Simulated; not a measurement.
# Se8Sm4Cu2K2, PBE: a self-consistent calculation at fixed positions

Program: an electronic-structure code (development build), plane waves with its own PAW datasets. The cell is a known structure type with other elements put in, then strained and with its atoms displaced. It was generated, and needn't be a real material.

## Input

Lengths are in Å, energies in eV and positions fractional. Keys for the starting density, mixing and convergence are left out.

```yaml
crystal:
  lattice:
    - [4.063568, -0.009678, -0.008549]
    - [2.048157, -6.919505, -0.00922]
    - [0.029391, -0.01005, -14.024223]
  atoms:
    - { symbol: Se, position: [0.270479, 0.475002, 0.391632] }
    - { symbol: Se, position: [0.716867, 0.526991, 0.893873] }
    - { symbol: Se, position: [0.727273, 0.534963, 0.620337] }
    - { symbol: Se, position: [0.264257, 0.484196, 0.110883] }
    - { symbol: Sm, position: [0.325214, 0.279912, 0.934784] }
    - { symbol: Sm, position: [0.633644, 0.722873, 0.431135] }
    - { symbol: Sm, position: [0.624343, 0.726263, 0.061795] }
    - { symbol: Sm, position: [0.363251, 0.275071, 0.556663] }
    - { symbol: Se, position: [0.467684, 0.140857, 0.742433] }
    - { symbol: Se, position: [0.575366, 0.860778, 0.251634] }
    - { symbol: Se, position: [0.990648, 0.993361, 0.005232] }
    - { symbol: Se, position: [0.023823, 0.007291, 0.485494] }
    - { symbol: Cu, position: [0.799554, 0.324693, 0.757303] }
    - { symbol: Cu, position: [0.149795, 0.668144, 0.244382] }
    - { symbol: K, position: [0.120283, 0.803663, 0.753222] }
    - { symbol: K, position: [0.931383, 0.240855, 0.251721] }
kpoints:
  mp_grid: { grid: [5, 3, 2], shift: [0.5, 0.0, 0.5] }
magnetization:
  spin_polarized: false
scf:
  occupations: { method: fermi_dirac }
  lower_state_search: "off"
hamiltonian:
  pseudopotentials: { kind: paw }
  xc: pbe
basis:
  ecutwfc: 420
```

## Result

- Free energy: -93060.9274 eV per cell, -5816.3080 eV per atom (its zero depends on the PAW datasets)
- Energy extrapolated to zero smearing: -93059.3700 eV per cell
- Valence electrons: 248
- k-points at the start of the run: 15
- Spin: not polarised

Electrons near each atom are the smooth valence density's integral over a sphere (radii in Å: Se 1.40, Sm 1.40, Cu 1.40, K 1.40). The spheres may overlap, only waves up to 11 Å⁻¹ are summed, and the values aren't ionic charges.

| Atom | Electrons |
|---|---|
| Se 1 | 15.29 |
| Se 2 | 15.29 |
| Se 3 | 15.17 |
| Se 4 | 15.32 |
| Sm 5 | 13.78 |
| Sm 6 | 13.82 |
| Sm 7 | 13.83 |
| Sm 8 | 13.76 |
| Se 9 | 15.34 |
| Se 10 | 15.23 |
| Se 11 | 15.10 |
| Se 12 | 15.09 |
| Cu 13 | 18.88 |
| Cu 14 | 18.78 |
| K 15 | 7.86 |
| K 16 | 7.86 |

Long-wave Fourier components of the smooth valence density, as its integral over the cell times exp(-iG·r), in electrons:

| h k l | d, Å | Re | Im |
|---|---|---|---|
| 0 0 1 | 14.024 | 1.46 | -2.23 |
| 0 0 2 | 7.012 | -2.57 | 2.89 |
| 0 1 0 | 6.915 | -32.9 | 1.07 |
| 0 1 1 | 6.205 | 51.1 | 3.16 |
| 0 1 -1 | 6.198 | -55.2 | 2.09 |
| 0 1 2 | 4.927 | 11.1 | 0.50 |
| 0 1 -2 | 4.920 | 5.20 | -0.79 |
| 0 0 3 | 4.675 | 0.76 | -6.70 |
| 1 1 0 | 3.904 | 0.69 | 0.29 |
| 1 0 0 | 3.894 | -7.76 | 0.33 |
| 0 1 3 | 3.875 | -2.14 | -2.24 |
| 0 1 -3 | 3.870 | 4.82 | 9.19 |
| 1 1 1 | 3.765 | 26.4 | 7.50 |
| 1 1 -1 | 3.756 | -22.8 | -6.24 |

This state isn't known to be the ground state.
